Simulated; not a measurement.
# Lu2As2Mg2, PBE0: a self-consistent calculation at fixed positions

Program: an electronic-structure code (development build), plane waves with its own PAW datasets. The cell is a known structure type with other elements put in, at an estimated volume. It was generated, and needn't be a real material.

## Input

Lengths are in Å, energies in eV and positions fractional. Keys for the starting density, mixing and convergence are left out.

```yaml
crystal:
  lattice:
    - [4.178652, 0.0, 0.0]
    - [0.0, 4.178652, 0.0]
    - [0.0, 0.0, 6.58077]
  atoms:
    - { symbol: Lu, position: [0.0, 0.0, 0.0] }
    - { symbol: Lu, position: [0.5, 0.5, 0.0] }
    - { symbol: As, position: [0.5, 0.0, 0.665] }
    - { symbol: As, position: [0.0, 0.5, 0.335] }
    - { symbol: Mg, position: [0.5, 0.0, 0.25] }
    - { symbol: Mg, position: [0.0, 0.5, 0.75] }
kpoints:
  mp_grid: { grid: [3, 3, 2], shift: [0, 0, 0] }
magnetization:
  spin_polarized: false
scf:
  occupations: { method: methfessel_paxton, width: 0.0227 }
hamiltonian:
  pseudopotentials: { kind: paw }
  xc: pbe0
basis:
  ecutwfc: 420
```

## Result

The hybrid ran on the mesh above. Its free energy and density were then corrected to a 4×4×3 mesh, by adding the change that a PBE run showed between the two meshes.

- Free energy: -43021.4983 eV per cell, -7170.2497 eV per atom (its zero depends on the PAW datasets)
- Valence electrons: 100
- k-points at the start of the run: 6
- Spin: not polarised

Electrons near each atom are the smooth valence density's integral over a sphere (radii in Å: Lu 1.40, As 1.40, Mg 1.40). The spheres may overlap, only waves up to 11 Å⁻¹ are summed, and the values aren't ionic charges.

| Atom | Electrons |
|---|---|
| Lu 1 | 23.31 |
| Lu 2 | 23.31 |
| As 3 | 14.05 |
| As 4 | 14.05 |
| Mg 5 | 9.38 |
| Mg 6 | 9.38 |

Long-wave Fourier components of the smooth valence density, as its integral over the cell times exp(-iG·r), in electrons:

| h k l | d, Å | Re | Im |
|---|---|---|---|
| 0 0 1 | 6.581 | 31.6 | 0.00 |
| 0 1 1 | 3.528 | 0.00 | 3.93 |
| 0 1 -1 | 3.528 | 0.00 | -3.93 |
| 1 0 1 | 3.528 | 0.00 | -3.93 |
| 1 0 -1 | 3.528 | 0.00 | 3.93 |
| 0 0 2 | 3.290 | 11.2 | 0.00 |
| 1 1 0 | 2.955 | -0.06 | 0.00 |
| 1 -1 0 | 2.955 | -0.06 | 0.00 |
| 1 1 1 | 2.696 | 41.4 | 0.00 |
| 1 1 -1 | 2.696 | 41.4 | 0.00 |
| 1 -1 1 | 2.696 | 41.4 | 0.00 |
| 1 -1 -1 | 2.696 | 41.4 | 0.00 |
| 0 1 2 | 2.585 | 0.00 | -15.9 |
| 0 1 -2 | 2.585 | 0.00 | 15.9 |

This state isn't known to be the ground state.
